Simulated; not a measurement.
# Cr2OBr2, r2SCANh: a self-consistent calculation at fixed positions

Program: an electronic-structure code (development build), plane waves with its own PAW datasets. The cell is a crystal's, with a point defect. It was generated, and needn't be a real material.

## Input

Lengths are in Å, energies in eV and positions fractional. Keys for the starting density, mixing and convergence are left out.

```yaml
crystal:
  lattice:
    - [3.794168, 0.012177, -0.038158]
    - [0.010188, 3.266237, -0.02331]
    - [-0.082578, -0.060295, 8.555489]
  atoms:
    - { symbol: Cr, position: [0.283813, 0.24778, 0.124478], spin: 3.0 }
    - { symbol: Cr, position: [0.765962, 0.690936, 0.851451], spin: 3.0 }
    - { symbol: O, position: [0.315128, 0.760249, 0.972595] }
    - { symbol: Br, position: [0.274211, 0.759384, 0.338867] }
    - { symbol: Br, position: [0.737596, 0.254827, 0.671964] }
kpoints:
  mp_grid: { grid: [5, 6, 2], shift: [0, 0, 0] }
magnetization:
  spin_polarized: true
scf:
  occupations: { method: fermi_dirac, width: 0.0142 }
hamiltonian:
  pseudopotentials: { kind: paw }
  xc: r2scanh
basis:
  ecutwfc: 500
```

## Result

- Free energy: -12919.8826 eV per cell, -2583.9765 eV per atom (its zero depends on the PAW datasets)
- Energy extrapolated to zero smearing: -12919.8826 eV per cell
- Valence electrons: 48
- k-points at the start of the run: 32
- Spin: collinear
- Total spin moment of the cell: about 0.0 μB

Electrons near each atom are the smooth valence density's integral over a sphere (radii in Å: Cr 1.40, O 0.95, Br 1.40). The spheres may overlap, only waves up to 11 Å⁻¹ are summed, and the values aren't ionic charges. The spin moments are the program's own, from other spheres that don't overlap.

| Atom | Electrons | Spin moment, μB |
|---|---|---|
| Cr 1 | 13.17 | 3.03 |
| Cr 2 | 13.52 | -2.92 |
| O 3 | 5.69 | -0.03 |
| Br 4 | 6.21 | -0.02 |
| Br 5 | 6.46 | -0.02 |

Long-wave Fourier components of the smooth valence density, as its integral over the cell times exp(-iG·r), in electrons:

| h k l | d, Å | Re | Im |
|---|---|---|---|
| 0 0 1 | 8.554 | 16.5 | 2.47 |
| 0 0 2 | 4.277 | -2.81 | 1.69 |
| 1 0 0 | 3.794 | -4.15 | -4.46 |
| 1 0 -1 | 3.493 | 18.2 | -7.48 |
| 1 0 1 | 3.443 | -22.9 | -3.09 |
| 0 1 0 | 3.266 | -3.09 | 4.05 |
| 0 1 -1 | 3.066 | 7.55 | 5.88 |
| 0 1 1 | 3.037 | -11.0 | -0.22 |
| 1 0 -2 | 2.866 | 10.2 | -8.85 |
| 0 0 3 | 2.851 | -5.86 | -1.85 |
| 1 0 2 | 2.811 | -13.3 | -4.78 |
| 0 1 -2 | 2.614 | 22.2 | 4.53 |
| 0 1 2 | 2.578 | -19.7 | -1.12 |
| 1 1 0 | 2.483 | -8.84 | -2.79 |

This state isn't known to be the ground state. A hybrid can settle in a wrong state on a partly filled d or f shell, so these values are doubtful.
